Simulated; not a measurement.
# Fe, a composed functional: a self-consistent calculation at fixed positions

Program: an electronic-structure code (development build), plane waves with its own PAW datasets. The system is an isolated atom, molecule or cluster in a periodic box.

## Input

Lengths are in Å, energies in eV and positions fractional. Keys for the starting density, mixing and convergence are left out.

```yaml
crystal:
  lattice:
    - [9.314818, 0.0, 0.0]
    - [0.0, 10.850902, 0.0]
    - [0.0, 0.0, 9.775838]
  atoms:
    - { symbol: Fe, position: [0.978179, 0.53164, 0.631409] }
kpoints:
  mp_grid: { grid: [1, 1, 1], shift: [0.0, 0.0, 0.0] }
magnetization:
  spin_polarized: false
scf:
  occupations: { method: fermi_dirac }
  lower_state_search: "off"
hamiltonian:
  pseudopotentials: { kind: paw }
  xc: { exchange: r2scan, correlation: pbesol }
basis:
  ecutwfc: 500
```

## Result

- Free energy: -4480.5995 eV per cell, -4480.5995 eV per atom (its zero depends on the PAW datasets)
- Energy extrapolated to zero smearing: -4480.2189 eV per cell
- Valence electrons: 16
- k-points at the start of the run: 1
- Spin: not polarised

Electrons near each atom are the smooth valence density's integral over a sphere (radii in Å: Fe 1.40). The spheres may overlap, only waves up to 11 Å⁻¹ are summed, and the values aren't ionic charges.

| Atom | Electrons |
|---|---|
| Fe 1 | 14.80 |

Long-wave Fourier components of the smooth valence density, as its integral over the cell times exp(-iG·r), in electrons:

| h k l | d, Å | Re | Im |
|---|---|---|---|
| 0 1 0 | 10.851 | -15.2 | 3.05 |
| 0 0 1 | 9.776 | -10.4 | 11.3 |
| 1 0 0 | 9.315 | 15.1 | 2.09 |
| 0 1 1 | 7.263 | 7.73 | -12.7 |
| 0 1 -1 | 7.263 | 12.1 | 8.73 |
| 1 1 0 | 7.068 | -14.8 | 0.91 |
| 1 -1 0 | 7.068 | -14.0 | -4.88 |
| 1 0 1 | 6.744 | -11.4 | 9.35 |
| 1 0 -1 | 6.744 | -8.41 | -12.1 |
| 1 1 1 | 5.728 | 9.03 | -11.1 |
| 1 1 -1 | 5.728 | 10.3 | 9.89 |
| 1 -1 1 | 5.728 | 12.6 | -6.73 |
| 1 -1 -1 | 5.728 | 5.69 | 13.1 |
| 0 2 0 | 5.426 | 13.0 | -5.48 |

A later search on this cell and these settings reached a state 1018 meV per atom lower, so the state above isn't the ground state.
